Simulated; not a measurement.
# Li2Ta2Ge2O10, r2SCAN: a self-consistent calculation at fixed positions

Program: an electronic-structure code (development build), plane waves with its own PAW datasets. The cell is strained, with displaced atoms. It was generated, and needn't be a real material.

## Input

Lengths are in Å, energies in eV and positions fractional. Keys for the starting density, mixing and convergence are left out.

```yaml
crystal:
  lattice:
    - [3.856686, 4.201275, 0.092915]
    - [3.707037, -4.061606, -0.061447]
    - [3.660177, -0.055818, -6.719547]
  atoms:
    - { symbol: Li, position: [0.298465, 0.698627, 0.246425] }
    - { symbol: Li, position: [0.681699, 0.317329, 0.741207] }
    - { symbol: Ta, position: [0.999106, 0.006371, 0.995596] }
    - { symbol: Ta, position: [0.006076, 0.003678, 0.494419] }
    - { symbol: Ge, position: [0.358688, 0.640766, 0.7473] }
    - { symbol: Ge, position: [0.637931, 0.378038, 0.254983] }
    - { symbol: O, position: [0.061194, 0.937239, 0.247689] }
    - { symbol: O, position: [0.933907, 0.068545, 0.74919] }
    - { symbol: O, position: [0.691639, 0.685721, 0.151473] }
    - { symbol: O, position: [0.294773, 0.309726, 0.340934] }
    - { symbol: O, position: [0.299299, 0.301047, 0.849024] }
    - { symbol: O, position: [0.704598, 0.697129, 0.652996] }
    - { symbol: O, position: [0.226215, 0.767247, 0.942541] }
    - { symbol: O, position: [0.23083, 0.756025, 0.565528] }
    - { symbol: O, position: [0.751301, 0.238458, 0.061519] }
    - { symbol: O, position: [0.767352, 0.249846, 0.432171] }
kpoints:
  mp_grid: { grid: [4, 4, 3], shift: [0.0, 0.5, 0.5] }
magnetization:
  spin_polarized: false
scf:
  occupations: { method: fermi_dirac, width: 0.0168 }
  lower_state_search: "off"
hamiltonian:
  pseudopotentials: { kind: paw }
  xc: r2scan
basis:
  ecutwfc: 500
```

## Result

- Free energy: -34603.3597 eV per cell, -2162.7100 eV per atom (its zero depends on the PAW datasets)
- Energy extrapolated to zero smearing: -34603.3597 eV per cell
- Valence electrons: 120
- k-points at the start of the run: 24
- Spin: not polarised

Electrons near each atom are the smooth valence density's integral over a sphere (radii in Å: Li 1.40, Ta 1.40, Ge 1.40, O 0.95). The spheres may overlap, only waves up to 11 Å⁻¹ are summed, and the values aren't ionic charges.

| Atom | Electrons |
|---|---|
| Li 1 | 3.04 |
| Li 2 | 3.09 |
| Ta 3 | 11.59 |
| Ta 4 | 11.54 |
| Ge 5 | 14.67 |
| Ge 6 | 15.39 |
| O 7 | 5.82 |
| O 8 | 5.81 |
| O 9 | 6.00 |
| O 10 | 5.80 |
| O 11 | 5.88 |
| O 12 | 5.78 |
| O 13 | 5.76 |
| O 14 | 5.83 |
| O 15 | 5.72 |
| O 16 | 5.83 |

Long-wave Fourier components of the smooth valence density, as its integral over the cell times exp(-iG·r), in electrons:

| h k l | d, Å | Re | Im |
|---|---|---|---|
| 0 0 1 | 6.731 | -0.08 | -0.46 |
| 1 0 0 | 5.310 | 8.38 | -0.38 |
| 1 0 1 | 5.155 | 17.2 | 0.26 |
| 0 1 1 | 5.090 | -16.0 | 1.19 |
| 0 1 0 | 5.058 | 5.17 | 0.09 |
| 1 -1 0 | 4.127 | 18.4 | -1.13 |
| 1 1 1 | 3.779 | -1.81 | -0.01 |
| 1 0 -1 | 3.593 | -15.8 | -0.47 |
| 1 -1 -1 | 3.578 | 23.6 | 1.09 |
| 0 1 2 | 3.487 | 42.5 | 0.19 |
| 1 -1 1 | 3.462 | -22.7 | -1.41 |
| 0 1 -1 | 3.456 | 15.9 | -1.34 |
| 1 0 2 | 3.452 | 39.3 | 1.38 |
| 0 0 2 | 3.366 | -12.6 | 0.45 |

This state isn't known to be the ground state.
